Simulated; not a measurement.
# As2Fe2Ge, a composed functional: a self-consistent calculation at fixed positions

Program: an electronic-structure code (development build), plane waves with its own PAW datasets. The cell is a crystal's, with a point defect. It was generated, and needn't be a real material.

## Input

Lengths are in Å, energies in eV and positions fractional. Keys for the starting density, mixing and convergence are left out.

```yaml
crystal:
  lattice:
    - [7.582732, 0.027317, 0.011835]
    - [0.013658, 3.75563, 0.003982]
    - [0.005917, 0.003982, 3.791646]
  atoms:
    - { symbol: As, position: [0.007051, 0.055092, 0.037374] }
    - { symbol: As, position: [0.489499, 0.018469, 0.99983] }
    - { symbol: Fe, position: [0.238522, 0.514075, 0.461168] }
    - { symbol: Fe, position: [0.747407, 0.505092, 0.577864] }
    - { symbol: Ge, position: [0.776304, 0.734451, 0.022212] }
kpoints:
  mp_grid: { grid: [3, 5, 5], shift: [0.0, 0.5, 0.5] }
magnetization:
  spin_polarized: false
scf:
  occupations: { method: gaussian, width: 0.0687 }
  lower_state_search: "off"
hamiltonian:
  pseudopotentials: { kind: paw }
  xc: { exchange: r2scan, correlation: pbe }
basis:
  ecutwfc: 500
```

## Result

- Free energy: -22990.0055 eV per cell, -4598.0011 eV per atom (its zero depends on the PAW datasets)
- Energy extrapolated to zero smearing: -22989.9975 eV per cell
- Valence electrons: 76
- k-points at the start of the run: 38
- Spin: not polarised

Electrons near each atom are the smooth valence density's integral over a sphere (radii in Å: As 1.40, Fe 1.40, Ge 1.40). The spheres may overlap, only waves up to 11 Å⁻¹ are summed, and the values aren't ionic charges.

| Atom | Electrons |
|---|---|
| As 1 | 14.09 |
| As 2 | 13.78 |
| Fe 3 | 14.74 |
| Fe 4 | 15.92 |
| Ge 5 | 14.16 |

Long-wave Fourier components of the smooth valence density, as its integral over the cell times exp(-iG·r), in electrons:

| h k l | d, Å | Re | Im |
|---|---|---|---|
| 1 0 0 | 7.583 | 2.99 | 11.4 |
| 0 0 1 | 3.792 | 9.75 | -1.18 |
| 2 0 0 | 3.791 | -12.9 | 1.79 |
| 0 1 0 | 3.756 | -4.37 | 7.23 |
| 1 0 1 | 3.396 | -6.68 | 6.79 |
| 1 0 -1 | 3.387 | 8.14 | 12.9 |
| 1 1 0 | 3.375 | -11.2 | -3.06 |
| 1 -1 0 | 3.356 | 8.40 | -1.74 |
| 2 0 1 | 2.685 | 29.2 | 1.66 |
| 2 1 0 | 2.678 | 36.8 | -12.1 |
| 2 0 -1 | 2.677 | 29.3 | 8.57 |
| 0 1 1 | 2.671 | 36.8 | -0.85 |
| 0 1 -1 | 2.665 | 35.7 | 7.88 |
| 2 -1 0 | 2.659 | 42.5 | 16.0 |

This state isn't known to be the ground state.
